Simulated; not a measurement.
# Ca2Mn2F8, a composed functional: a self-consistent calculation at fixed positions

Program: an electronic-structure code (development build), plane waves with its own PAW datasets. The cell is a known structure type with other elements put in, then strained and with its atoms displaced. It was generated, and needn't be a real material.

## Input

Lengths are in Å, energies in eV and positions fractional. Keys for the starting density, mixing and convergence are left out.

```yaml
crystal:
  lattice:
    - [5.925105, -0.014151, 0.11821]
    - [-0.012069, 4.965767, 0.039323]
    - [-1.729075, 0.048324, 5.529804]
  atoms:
    - { symbol: Ca, position: [0.495587, 0.501852, 0.000937] }
    - { symbol: Ca, position: [0.503867, 0.995592, 0.502513] }
    - { symbol: Mn, position: [0.002158, 0.494906, 0.500839] }
    - { symbol: Mn, position: [0.995753, 0.001062, 0.004481] }
    - { symbol: F, position: [0.87769, 0.774318, 0.662016] }
    - { symbol: F, position: [0.123839, 0.260444, 0.833845] }
    - { symbol: F, position: [0.129371, 0.238542, 0.331999] }
    - { symbol: F, position: [0.87205, 0.739703, 0.168528] }
    - { symbol: F, position: [0.307392, 0.651899, 0.621228] }
    - { symbol: F, position: [0.699837, 0.150116, 0.892413] }
    - { symbol: F, position: [0.70044, 0.349855, 0.392349] }
    - { symbol: F, position: [0.301612, 0.849206, 0.110007] }
kpoints:
  mp_grid: { grid: [3, 4, 3], shift: [0.5, 0.0, 0.0] }
magnetization:
  spin_polarized: false
scf:
  occupations: { method: fermi_dirac, width: 0.1416 }
  lower_state_search: "off"
hamiltonian:
  pseudopotentials: { kind: paw }
  xc: { exchange: { pbe: 0.51, slater: 0.49 }, correlation: pbe }
basis:
  ecutwfc: 420
```

## Result

- Free energy: -17665.6083 eV per cell, -1472.1340 eV per atom (its zero depends on the PAW datasets)
- Energy extrapolated to zero smearing: -17665.1816 eV per cell
- Valence electrons: 106
- k-points at the start of the run: 19
- Spin: not polarised

Electrons near each atom are the smooth valence density's integral over a sphere (radii in Å: Ca 1.40, Mn 1.40, F 0.96). The spheres may overlap, only waves up to 11 Å⁻¹ are summed, and the values aren't ionic charges.

| Atom | Electrons |
|---|---|
| Ca 1 | 8.45 |
| Ca 2 | 8.45 |
| Mn 3 | 15.18 |
| Mn 4 | 15.39 |
| F 5 | 6.69 |
| F 6 | 6.70 |
| F 7 | 6.69 |
| F 8 | 6.71 |
| F 9 | 6.73 |
| F 10 | 6.74 |
| F 11 | 6.74 |
| F 12 | 6.73 |

Long-wave Fourier components of the smooth valence density, as its integral over the cell times exp(-iG·r), in electrons:

| h k l | d, Å | Re | Im |
|---|---|---|---|
| 1 0 0 | 5.690 | 20.6 | 0.18 |
| 0 0 1 | 5.563 | 0.13 | -0.04 |
| 0 1 0 | 4.965 | 0.65 | -0.18 |
| 1 0 -1 | 4.685 | -0.43 | 0.19 |
| 1 -1 0 | 3.741 | -1.05 | 2.01 |
| 1 1 0 | 3.741 | 2.05 | 0.09 |
| 0 1 1 | 3.734 | 19.5 | 0.09 |
| 0 1 -1 | 3.675 | 19.7 | 0.22 |
| 1 0 1 | 3.517 | 0.23 | -0.67 |
| 1 -1 -1 | 3.431 | 40.0 | 0.79 |
| 1 1 -1 | 3.385 | 39.8 | -0.12 |
| 1 1 1 | 2.884 | 19.0 | 0.92 |
| 2 0 -1 | 2.880 | -0.12 | 0.61 |
| 1 -1 1 | 2.856 | 17.8 | -0.40 |

This state isn't known to be the ground state.
